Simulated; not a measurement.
# S4GeHgCu2, PBEsol with spin-orbit coupling: a self-consistent calculation at fixed positions

Program: an electronic-structure code (development build), plane waves with its own PAW datasets. The cell matches entry 1532032 of the Crystallography Open Database, at 0.992 times its volume per atom.

## Input

Lengths are in Å, energies in eV and positions fractional. Keys for the starting density, mixing and convergence are left out.

```yaml
crystal:
  lattice:
    - [0.0, 5.471799, 0.0]
    - [5.471799, 0.0, 0.0]
    - [2.735899, 2.735899, -5.256259]
  atoms:
    - { symbol: S, position: [0.4, 0.4, 0.7358] }
    - { symbol: S, position: [0.6, 0.1358, 0.2642] }
    - { symbol: S, position: [0.8642, 0.8642, 0.7358] }
    - { symbol: S, position: [0.1358, 0.6, 0.2642] }
    - { symbol: Ge, position: [0.5, 0.5, 0.0] }
    - { symbol: Hg, position: [0.0, 0.0, 0.0] }
    - { symbol: Cu, position: [0.75, 0.25, 0.5] }
    - { symbol: Cu, position: [0.25, 0.75, 0.5] }
kpoints:
  mp_grid: { grid: [4, 4, 4], shift: [0.0, 0.0, 0.0] }
magnetization:
  noncollinear: true
  spin_orbit: true
scf:
  occupations: { method: gaussian, width: 0.2978 }
hamiltonian:
  pseudopotentials: { kind: paw_fr }
  xc: pbesol
basis:
  ecutwfc: 420
```

## Result

- Free energy: -34681.9015 eV per cell, -4335.2377 eV per atom (its zero depends on the PAW datasets)
- Energy extrapolated to zero smearing: -34681.8940 eV per cell
- Valence electrons: 96
- k-points at the start of the run: 13
- Spin: spinor wavefunctions, with every site's spin moment under 0.01 μB

Electrons near each atom are the smooth valence density's integral over a sphere (radii in Å: S 1.32, Ge 1.40, Hg 1.40, Cu 1.40). The spheres may overlap, only waves up to 11 Å⁻¹ are summed, and the values aren't ionic charges.

| Atom | Electrons |
|---|---|
| S 1 | 5.44 |
| S 2 | 5.44 |
| S 3 | 5.44 |
| S 4 | 5.44 |
| Ge 5 | 13.30 |
| Hg 6 | 18.75 |
| Cu 7 | 18.83 |
| Cu 8 | 18.83 |

Long-wave Fourier components of the smooth valence density, as its integral over the cell times exp(-iG·r), in electrons:

| h k l | d, Å | Re | Im |
|---|---|---|---|
| 0 0 1 | 5.256 | -7.23 | 0.00 |
| 0 1 1 | 4.854 | 3.35 | 0.00 |
| 1 0 1 | 4.854 | 3.35 | 0.00 |
| 0 1 0 | 4.854 | 3.35 | 0.00 |
| 1 0 0 | 4.854 | 3.35 | 0.00 |
| 1 -1 0 | 3.869 | -6.33 | 0.00 |
| 1 1 1 | 3.869 | -6.33 | 0.00 |
| 1 1 0 | 3.116 | 52.2 | 10.9 |
| 1 1 2 | 3.116 | 52.2 | -10.9 |
| 1 -1 1 | 3.116 | 52.2 | 10.9 |
| 1 -1 -1 | 3.116 | 52.2 | -10.9 |
| 0 1 2 | 2.951 | 3.77 | 0.00 |
| 0 1 -1 | 2.951 | 3.77 | 0.00 |
| 1 0 2 | 2.951 | 3.77 | 0.00 |

This state isn't known to be the ground state.
